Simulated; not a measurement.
# KSe2Cu2, a composed functional: a self-consistent calculation at fixed positions

Program: an electronic-structure code (development build), plane waves with its own PAW datasets. The cell is a known structure type with other elements put in, at an estimated volume. It was generated, and needn't be a real material.

## Input

Lengths are in Å, energies in eV and positions fractional. Keys for the starting density, mixing and convergence are left out.

```yaml
crystal:
  lattice:
    - [0.0, 4.079592, 0.0]
    - [4.079592, 0.0, 0.0]
    - [2.039796, 2.039796, -6.657359]
  atoms:
    - { symbol: K, position: [0.0, 0.0, 0.0] }
    - { symbol: Se, position: [0.3614, 0.3614, 0.2772] }
    - { symbol: Se, position: [0.6386, 0.6386, 0.7228] }
    - { symbol: Cu, position: [0.75, 0.25, 0.5], spin: 1.0 }
    - { symbol: Cu, position: [0.25, 0.75, 0.5], spin: 1.0 }
kpoints:
  mp_grid: { grid: [3, 3, 2], shift: [0, 0, 0] }
magnetization:
  spin_polarized: true
scf:
  occupations: { method: fermi_dirac }
hamiltonian:
  pseudopotentials: { kind: paw }
  xc: { preset: r2scan0, exx: 0.132 }
basis:
  ecutwfc: 500
```

## Result

The hybrid ran on the mesh above. Its free energy and density were then corrected to a 5×5×3 mesh, by adding the change that an r2SCAN run showed between the two meshes.

- Free energy: -25761.2388 eV per cell, -5152.2478 eV per atom (its zero depends on the PAW datasets)
- Valence electrons: 79
- k-points at the start of the run: 8
- Spin: collinear
- Total spin moment of the cell: about -0.5 μB

Electrons near each atom are the smooth valence density's integral over a sphere (radii in Å: K 1.40, Se 1.40, Cu 1.40). The spheres may overlap, only waves up to 11 Å⁻¹ are summed, and the values aren't ionic charges. The spin moments are the program's own, from other spheres that don't overlap.

| Atom | Electrons | Spin moment, μB |
|---|---|---|
| K 1 | 7.77 | 0.00 |
| Se 2 | 15.08 | -0.10 |
| Se 3 | 15.08 | -0.10 |
| Cu 4 | 18.45 | -0.09 |
| Cu 5 | 18.45 | -0.09 |

Long-wave Fourier components of the smooth valence density, as its integral over the cell times exp(-iG·r), in electrons:

| h k l | d, Å | Re | Im |
|---|---|---|---|
| 0 0 1 | 6.657 | -33.0 | 0.00 |
| 0 1 0 | 3.901 | -10.1 | 0.00 |
| 0 1 1 | 3.901 | -10.1 | 0.00 |
| 1 0 0 | 3.901 | -10.1 | 0.00 |
| 1 0 1 | 3.901 | -10.1 | 0.00 |
| 0 0 2 | 3.329 | 14.0 | 0.00 |
| 0 1 2 | 3.003 | 23.8 | 0.00 |
| 0 1 -1 | 3.003 | 23.8 | 0.00 |
| 1 0 2 | 3.003 | 23.8 | 0.00 |
| 1 0 -1 | 3.003 | 23.8 | 0.00 |
| 1 1 1 | 2.885 | -2.58 | 0.00 |
| 1 -1 0 | 2.885 | -2.58 | 0.00 |
| 1 1 0 | 2.647 | 28.6 | 0.00 |
| 1 1 2 | 2.647 | 28.6 | 0.00 |

This state isn't known to be the ground state.
